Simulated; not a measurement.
# H3, a composed functional: a self-consistent calculation at fixed positions

Program: an electronic-structure code (development build), plane waves with its own PAW datasets. The cell is a known structure type with other elements put in, at an estimated volume, with no exact symmetry. It was generated, and needn't be a real material.

## Input

Lengths are in Å, energies in eV and positions fractional. Keys for the starting density, mixing and convergence are left out.

```yaml
crystal:
  lattice:
    - [2.6069815, -0.04530606, 0.02203287]
    - [-1.34272645, 2.40502752, 0.02229533]
    - [0.02930556, 0.05116008, 3.62951031]
  atoms:
    - { symbol: H, position: [0.232032, 0.009935, 0.309841] }
    - { symbol: H, position: [0.977203, 0.217359, 0.67923] }
    - { symbol: H, position: [0.714061, 0.733784, 0.008089] }
kpoints:
  mp_grid: { grid: [8, 7, 5], shift: [0.0, 0.5, 0.5] }
magnetization:
  spin_polarized: false
scf:
  occupations: { method: fermi_dirac, width: 0.1378 }
  lower_state_search: "off"
hamiltonian:
  pseudopotentials: { kind: paw }
  xc: { exchange: r2scan, correlation: pbe }
basis:
  ecutwfc: 500
```

## Result

- Free energy: -43.2447 eV per cell, -14.4149 eV per atom (its zero depends on the PAW datasets)
- Energy extrapolated to zero smearing: -43.2295 eV per cell
- Valence electrons: 3
- k-points at the start of the run: 141
- Spin: not polarised

Electrons near each atom are the smooth valence density's integral over a sphere (radii in Å: H 0.66). The spheres may overlap, only waves up to 11 Å⁻¹ are summed, and the values aren't ionic charges.

| Atom | Electrons |
|---|---|
| H 1 | 0.43 |
| H 2 | 0.43 |
| H 3 | 0.43 |

Long-wave Fourier components of the smooth valence density, as its integral over the cell times exp(-iG·r), in electrons:

| h k l | d, Å | Re | Im |
|---|---|---|---|
| 0 0 1 | 3.628 | 0.13 | -0.05 |
| 0 1 0 | 2.381 | 0.57 | 0.00 |
| 1 -1 0 | 2.319 | 0.59 | 0.07 |
| 1 0 0 | 2.253 | 0.44 | 0.07 |
| 0 1 1 | 2.017 | 0.13 | 0.26 |
| 0 1 -1 | 1.965 | -0.39 | 0.61 |
| 1 -1 1 | 1.955 | -0.30 | -0.03 |
| 1 -1 -1 | 1.953 | 0.76 | 0.06 |
| 1 0 1 | 1.939 | -0.46 | 0.57 |
| 1 0 -1 | 1.890 | 0.11 | 0.17 |
| 0 0 2 | 1.814 | -0.09 | -0.05 |
| 0 1 2 | 1.463 | -0.22 | 0.31 |
| 1 0 2 | 1.433 | -0.01 | 0.12 |
| 1 -1 2 | 1.430 | 0.30 | 0.02 |

This state isn't known to be the ground state.
